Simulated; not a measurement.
# ZnSe, PBE: a self-consistent calculation at fixed positions

Program: an electronic-structure code (development build), plane waves with its own PAW datasets. The system is an isolated atom, molecule or cluster in a periodic box.

## Input

Lengths are in Å, energies in eV and positions fractional. Keys for the starting density, mixing and convergence are left out.

```yaml
crystal:
  lattice:
    - [9.448846, 0.0, 0.0]
    - [0.0, 9.730624, 0.0]
    - [0.0, 0.0, 8.766469]
  atoms:
    - { symbol: Zn, position: [0.926755, 0.151202, 0.01889] }
    - { symbol: Se, position: [0.844828, 0.898381, 0.111239] }
kpoints:
  mp_grid: { grid: [1, 1, 1], shift: [0.0, 0.0, 0.0] }
magnetization:
  spin_polarized: false
scf:
  occupations: { method: fermi_dirac }
  lower_state_search: "off"
hamiltonian:
  pseudopotentials: { kind: paw }
  xc: pbe
basis:
  ecutwfc: 420
```

## Result

- Free energy: -8785.1359 eV per cell, -4392.5679 eV per atom (its zero depends on the PAW datasets)
- Energy extrapolated to zero smearing: -8784.9937 eV per cell
- Valence electrons: 28
- k-points at the start of the run: 1
- Spin: not polarised

Electrons near each atom are the smooth valence density's integral over a sphere (radii in Å: Zn 1.40, Se 1.40). The spheres may overlap, only waves up to 11 Å⁻¹ are summed, and the values aren't ionic charges.

| Atom | Electrons |
|---|---|
| Zn 1 | 10.74 |
| Se 2 | 14.61 |

Long-wave Fourier components of the smooth valence density, as its integral over the cell times exp(-iG·r), in electrons:

| h k l | d, Å | Re | Im |
|---|---|---|---|
| 0 1 0 | 9.731 | 19.1 | 0.11 |
| 1 0 0 | 9.449 | 18.7 | 17.8 |
| 0 0 1 | 8.767 | 22.8 | -11.2 |
| 1 1 0 | 6.779 | 8.99 | 9.78 |
| 1 -1 0 | 6.779 | 15.7 | 15.6 |
| 0 1 1 | 6.513 | 19.8 | -10.3 |
| 0 1 -1 | 6.513 | 10.7 | 6.41 |
| 1 0 1 | 6.426 | 24.1 | 7.56 |
| 1 0 -1 | 6.426 | 7.50 | 20.4 |
| 1 1 1 | 5.363 | 17.1 | 5.15 |
| 1 1 -1 | 5.363 | 0.20 | 6.74 |
| 1 -1 1 | 5.363 | 16.0 | 5.03 |
| 1 -1 -1 | 5.363 | 7.54 | 22.3 |
| 0 2 0 | 4.865 | 0.85 | 3.52 |

This state isn't known to be the ground state.
